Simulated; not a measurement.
# S4Ni6Bi4, r2SCAN: a self-consistent calculation at fixed positions

Program: an electronic-structure code (development build), plane waves with its own PAW datasets. The cell is a known structure type with other elements put in, then strained and with its atoms displaced. It was generated, and needn't be a real material.

## Input

Lengths are in Å, energies in eV and positions fractional. Keys for the starting density, mixing and convergence are left out.

```yaml
crystal:
  lattice:
    - [5.313338, 3.905229, 0.019195]
    - [5.330653, -3.928964, 0.02318]
    - [-0.073412, -3.914092, -5.624522]
  atoms:
    - { symbol: S, position: [0.513644, 0.746658, 0.21033] }
    - { symbol: S, position: [0.059566, 0.698214, 0.785003] }
    - { symbol: S, position: [0.520027, 0.240813, 0.825041] }
    - { symbol: S, position: [0.944788, 0.308372, 0.181817] }
    - { symbol: Ni, position: [0.98501, 0.043586, 0.479795] }
    - { symbol: Ni, position: [0.492162, 0.515792, 0.473981] }
    - { symbol: Bi, position: [0.49749, 0.247113, 0.287714] }
    - { symbol: Bi, position: [0.498056, 0.752674, 0.717376] }
    - { symbol: Ni, position: [0.226728, 0.01281, 0.207651] }
    - { symbol: Ni, position: [0.76773, 0.980494, 0.79948] }
    - { symbol: Bi, position: [0.98557, 0.261849, 0.737782] }
    - { symbol: Bi, position: [0.998927, 0.769415, 0.246897] }
    - { symbol: Ni, position: [0.759588, 0.73456, 0.501646] }
    - { symbol: Ni, position: [0.241505, 0.255583, 0.508164] }
kpoints:
  mp_grid: { grid: [4, 3, 3], shift: [0.0, 0.0, 0.5] }
magnetization:
  spin_polarized: false
scf:
  occupations: { method: fermi_dirac }
  lower_state_search: "off"
hamiltonian:
  pseudopotentials: { kind: paw }
  xc: r2scan
basis:
  ecutwfc: 500
```

## Result

- Free energy: -88342.1352 eV per cell, -6310.1525 eV per atom (its zero depends on the PAW datasets)
- Energy extrapolated to zero smearing: -88342.0648 eV per cell
- Valence electrons: 192
- k-points at the start of the run: 19
- Spin: not polarised

Electrons near each atom are the smooth valence density's integral over a sphere (radii in Å: S 1.32, Ni 1.38, Bi 1.40). The spheres may overlap, only waves up to 11 Å⁻¹ are summed, and the values aren't ionic charges.

| Atom | Electrons |
|---|---|
| S 1 | 5.84 |
| S 2 | 5.51 |
| S 3 | 5.51 |
| S 4 | 5.63 |
| Ni 5 | 18.12 |
| Ni 6 | 18.28 |
| Bi 7 | 12.93 |
| Bi 8 | 12.87 |
| Ni 9 | 18.15 |
| Ni 10 | 18.09 |
| Bi 11 | 12.97 |
| Bi 12 | 12.96 |
| Ni 13 | 18.36 |
| Ni 14 | 18.00 |

Long-wave Fourier components of the smooth valence density, as the integral over the cell of the density times exp(-iG·r), in electrons:

| h k l | d, Å | Re | Im |
|---|---|---|---|
| 0 0 1 | 5.626 | -55.8 | -3.98 |
| 0 1 0 | 5.540 | 28.0 | -2.19 |
| 1 0 -1 | 5.518 | 31.9 | 0.05 |
| 0 1 1 | 5.484 | 9.02 | 1.23 |
| 1 0 0 | 5.471 | 5.45 | 2.48 |
| 1 1 0 | 5.321 | 1.86 | -4.68 |
| 1 -1 -1 | 3.917 | -4.05 | 0.71 |
| 1 1 -1 | 3.902 | 4.87 | 12.1 |
| 1 1 1 | 3.831 | -3.15 | -0.80 |
| 0 1 -1 | 3.243 | 11.6 | 3.76 |
| 1 0 -2 | 3.237 | 12.7 | 5.86 |
| 1 -1 0 | 3.216 | 56.9 | 6.10 |
| 1 -1 -2 | 3.213 | 54.3 | -0.46 |
| 0 1 2 | 3.209 | -20.1 | -3.99 |

This state isn't known to be the ground state. Spin polarisation was switched off, and a magnetic state may lie much lower.
